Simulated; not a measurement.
# La2SO6, a composed functional: a self-consistent calculation at fixed positions

Program: an electronic-structure code (development build), plane waves with its own PAW datasets. The cell is a known structure type with other elements put in, at an estimated volume. It was generated, and needn't be a real material.

## Input

Lengths are in Å, energies in eV and positions fractional. Keys for the starting density, mixing and convergence are left out.

```yaml
crystal:
  lattice:
    - [0.0, 4.305007, 0.0]
    - [4.199607, 0.0, 0.0]
    - [2.099803, 2.152503, -6.803597]
  atoms:
    - { symbol: La, position: [0.66854, 0.16854, 0.66292] }
    - { symbol: La, position: [0.33146, 0.83146, 0.33708] }
    - { symbol: S, position: [0.0, 0.5, 0.0] }
    - { symbol: O, position: [0.269, 0.3791, 0.8868] }
    - { symbol: O, position: [0.8442, 0.7341, 0.8868] }
    - { symbol: O, position: [0.731, 0.2659, 0.1132] }
    - { symbol: O, position: [0.1558, 0.6209, 0.1132] }
    - { symbol: O, position: [0.2421, 0.2421, 0.5158] }
    - { symbol: O, position: [0.7579, 0.7579, 0.4842] }
kpoints:
  mp_grid: { grid: [5, 5, 3], shift: [0.5, 0.5, 0.5] }
magnetization:
  spin_polarized: false
scf:
  occupations: { method: fermi_dirac }
  lower_state_search: "off"
hamiltonian:
  pseudopotentials: { kind: paw }
  xc: { exchange: r2scan, correlation: pbesol }
basis:
  ecutwfc: 500
```

## Result

- Free energy: -16886.9296 eV per cell, -1876.3255 eV per atom (its zero depends on the PAW datasets)
- Energy extrapolated to zero smearing: -16886.9296 eV per cell
- Valence electrons: 64
- k-points at the start of the run: 38
- Spin: not polarised

Electrons near each atom are the smooth valence density's integral over a sphere (radii in Å: La 1.40, S 1.32, O 0.95). The spheres may overlap, only waves up to 11 Å⁻¹ are summed, and the values aren't ionic charges.

| Atom | Electrons |
|---|---|
| La 1 | 8.24 |
| La 2 | 8.24 |
| S 3 | 11.68 |
| O 4 | 6.15 |
| O 5 | 6.15 |
| O 6 | 6.15 |
| O 7 | 6.15 |
| O 8 | 5.76 |
| O 9 | 5.76 |

Long-wave Fourier components of the smooth valence density, as the integral over the cell of the density times exp(-iG·r), in electrons:

| h k l | d, Å | Re | Im |
|---|---|---|---|
| 0 0 1 | 6.804 | 1.55 | 0.00 |
| 1 0 0 | 4.104 | 2.58 | 0.00 |
| 1 0 1 | 4.104 | 2.58 | 0.00 |
| 0 1 0 | 4.013 | -5.54 | 0.00 |
| 0 1 1 | 4.013 | -5.54 | 0.00 |
| 0 0 2 | 3.402 | 10.9 | 0.00 |
| 1 0 2 | 3.123 | 11.7 | 0.00 |
| 1 0 -1 | 3.123 | 11.7 | 0.00 |
| 0 1 -1 | 3.082 | -16.1 | 0.00 |
| 0 1 2 | 3.082 | -16.1 | 0.00 |
| 1 1 1 | 3.006 | -2.81 | 0.00 |
| 1 -1 0 | 3.006 | -2.81 | 0.00 |
| 1 1 0 | 2.750 | -8.25 | 9.92 |
| 1 1 2 | 2.750 | -8.25 | -9.92 |

This state isn't known to be the ground state.
